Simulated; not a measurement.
# Te6RhCs, HSE06: a self-consistent calculation at fixed positions

Program: an electronic-structure code (development build), plane waves with its own PAW datasets. The cell is a known structure type with other elements put in, then strained and with its atoms displaced. It was generated, and needn't be a real material.

## Input

Lengths are in Å, energies in eV and positions fractional. Keys for the starting density, mixing and convergence are left out.

```yaml
crystal:
  lattice:
    - [4.852119, 2.886406, 3.398249]
    - [-4.834305, 2.833358, 3.416792]
    - [-0.037034, -5.771191, 3.450498]
  atoms:
    - { symbol: Te, position: [0.195864, 0.899339, 0.265795] }
    - { symbol: Te, position: [0.303224, 0.157209, 0.905332] }
    - { symbol: Te, position: [0.923877, 0.273702, 0.200366] }
    - { symbol: Te, position: [0.821338, 0.044634, 0.697871] }
    - { symbol: Te, position: [0.703949, 0.8079, 0.075025] }
    - { symbol: Te, position: [0.09506, 0.710199, 0.81276] }
    - { symbol: Rh, position: [0.016308, 0.982992, 0.008589] }
    - { symbol: Cs, position: [0.504175, 0.52565, 0.489263] }
kpoints:
  mp_grid: { grid: [2, 2, 2], shift: [0, 0, 0] }
magnetization:
  spin_polarized: false
scf:
  occupations: { method: fermi_dirac, width: 0.0118 }
hamiltonian:
  pseudopotentials: { kind: paw }
  xc: hse06
basis:
  ecutwfc: 420
```

## Result

The hybrid ran on the mesh above. Its free energy and density were then corrected to a 3×3×3 mesh, by adding the change that a PBE run showed between the two meshes.

- Free energy: -53981.7814 eV per cell, -6747.7227 eV per atom (its zero depends on the PAW datasets)
- Valence electrons: 122
- k-points at the start of the run: 8
- Spin: not polarised

Electrons near each atom are the smooth valence density's integral over a sphere (radii in Å: Te 1.40, Rh 1.40, Cs 1.40). The spheres may overlap, only waves up to 11 Å⁻¹ are summed, and the values aren't ionic charges.

| Atom | Electrons |
|---|---|
| Te 1 | 14.42 |
| Te 2 | 14.14 |
| Te 3 | 14.12 |
| Te 4 | 14.09 |
| Te 5 | 14.10 |
| Te 6 | 14.23 |
| Rh 7 | 18.01 |
| Cs 8 | 6.69 |

Long-wave Fourier components of the smooth valence density, as its integral over the cell times exp(-iG·r), in electrons:

| h k l | d, Å | Re | Im |
|---|---|---|---|
| 0 0 1 | 6.638 | 36.4 | -0.92 |
| 1 0 0 | 6.514 | 34.5 | -3.15 |
| 0 1 0 | 6.500 | 40.3 | 8.20 |
| 1 0 -1 | 4.970 | 16.8 | -2.97 |
| 0 1 -1 | 4.923 | 23.8 | 1.83 |
| 1 -1 0 | 4.843 | 18.6 | -2.21 |
| 0 1 1 | 4.408 | 20.4 | 5.16 |
| 1 1 0 | 4.392 | 20.8 | -0.91 |
| 1 0 1 | 4.384 | 18.7 | -5.01 |
| 1 1 -1 | 3.964 | 21.0 | 2.19 |
| 1 -1 -1 | 3.933 | 13.8 | -9.64 |
| 1 -1 1 | 3.893 | 18.5 | -4.83 |
| 1 1 1 | 3.422 | -39.6 | -5.62 |
| 0 0 2 | 3.319 | -8.53 | -2.46 |

This state isn't known to be the ground state.
